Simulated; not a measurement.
# O4Na4Cu4, PBE +U: a self-consistent calculation at fixed positions

Program: an electronic-structure code (development build), plane waves with its own PAW datasets. The cell matches entry 1527531 of the Crystallography Open Database, at 0.964 times its volume per atom.

## Input

Lengths are in Å, energies in eV and positions fractional. Keys for the starting density, mixing and convergence are left out.

```yaml
crystal:
  lattice:
    - [-4.38092872, 4.38092872, 2.30653181]
    - [4.38092872, -4.38092872, 2.30653181]
    - [4.38092872, 4.38092872, -2.30653181]
  atoms:
    - { symbol: O, position: [0.75, 0.93, 0.18] }
    - { symbol: O, position: [0.07, 0.25, 0.82] }
    - { symbol: O, position: [0.75, 0.57, 0.82] }
    - { symbol: O, position: [0.43, 0.25, 0.18] }
    - { symbol: Na, position: [0.25, 0.43, 0.18] }
    - { symbol: Na, position: [0.57, 0.75, 0.82] }
    - { symbol: Na, position: [0.25, 0.07, 0.82] }
    - { symbol: Na, position: [0.93, 0.75, 0.18] }
    - { symbol: Cu, position: [0.897, 0.1, 0.497] }
    - { symbol: Cu, position: [0.9, 0.397, 0.797] }
    - { symbol: Cu, position: [0.603, 0.4, 0.503] }
    - { symbol: Cu, position: [0.6, 0.103, 0.203] }
kpoints:
  mp_grid: { grid: [5, 5, 3], shift: [0.5, 0.5, 0.5] }
magnetization:
  spin_polarized: true
scf:
  occupations: { method: gaussian, width: 0.1606 }
hamiltonian:
  pseudopotentials: { kind: paw }
  xc: pbe
  hubbard:
    projectors: all-electron-ortho-atomic
    sites: [{ species: Cu, l: d, u_eff: 4.45 }]
basis:
  ecutwfc: 420
```

## Result

- Free energy: -34714.4179 eV per cell, -2892.8682 eV per atom (its zero depends on the PAW datasets)
- Energy extrapolated to zero smearing: -34714.4179 eV per cell
- Valence electrons: 136
- k-points at the start of the run: 38
- Spin: collinear, with every site's spin moment under 0.01 μB

Electrons near each atom are the smooth valence density's integral over a sphere (radii in Å: O 0.95, Na 1.40, Cu 1.40). The spheres may overlap, only waves up to 11 Å⁻¹ are summed, and the values aren't ionic charges.

| Atom | Electrons |
|---|---|
| O 1 | 5.61 |
| O 2 | 5.61 |
| O 3 | 5.61 |
| O 4 | 5.61 |
| Na 5 | 8.59 |
| Na 6 | 8.59 |
| Na 7 | 8.59 |
| Na 8 | 8.59 |
| Cu 9 | 18.63 |
| Cu 10 | 18.63 |
| Cu 11 | 18.63 |
| Cu 12 | 18.63 |

Long-wave Fourier components of the smooth valence density, as the integral over the cell of the density times exp(-iG·r), in electrons:

| h k l | d, Å | Re | Im |
|---|---|---|---|
| 0 0 1 | 6.196 | -1.27 | 0.00 |
| 1 -1 0 | 6.196 | -1.27 | 0.00 |
| 1 -1 1 | 4.381 | -9.79 | 0.00 |
| 1 -1 -1 | 4.381 | -9.79 | 0.00 |
| 0 1 0 | 4.082 | 0.00 | -36.3 |
| 0 1 -1 | 4.082 | 0.00 | 36.3 |
| 1 0 0 | 4.082 | 0.00 | 36.3 |
| 1 0 -1 | 4.082 | 0.00 | -36.3 |
| 0 0 2 | 3.098 | -23.9 | 0.00 |
| 2 -2 0 | 3.098 | -23.9 | 0.00 |
| 0 1 1 | 2.986 | 0.00 | -5.97 |
| 0 1 -2 | 2.986 | 0.00 | 4.83 |
| 1 0 1 | 2.986 | 0.00 | 4.83 |
| 1 0 -2 | 2.986 | 0.00 | -5.97 |

This state isn't known to be the ground state.
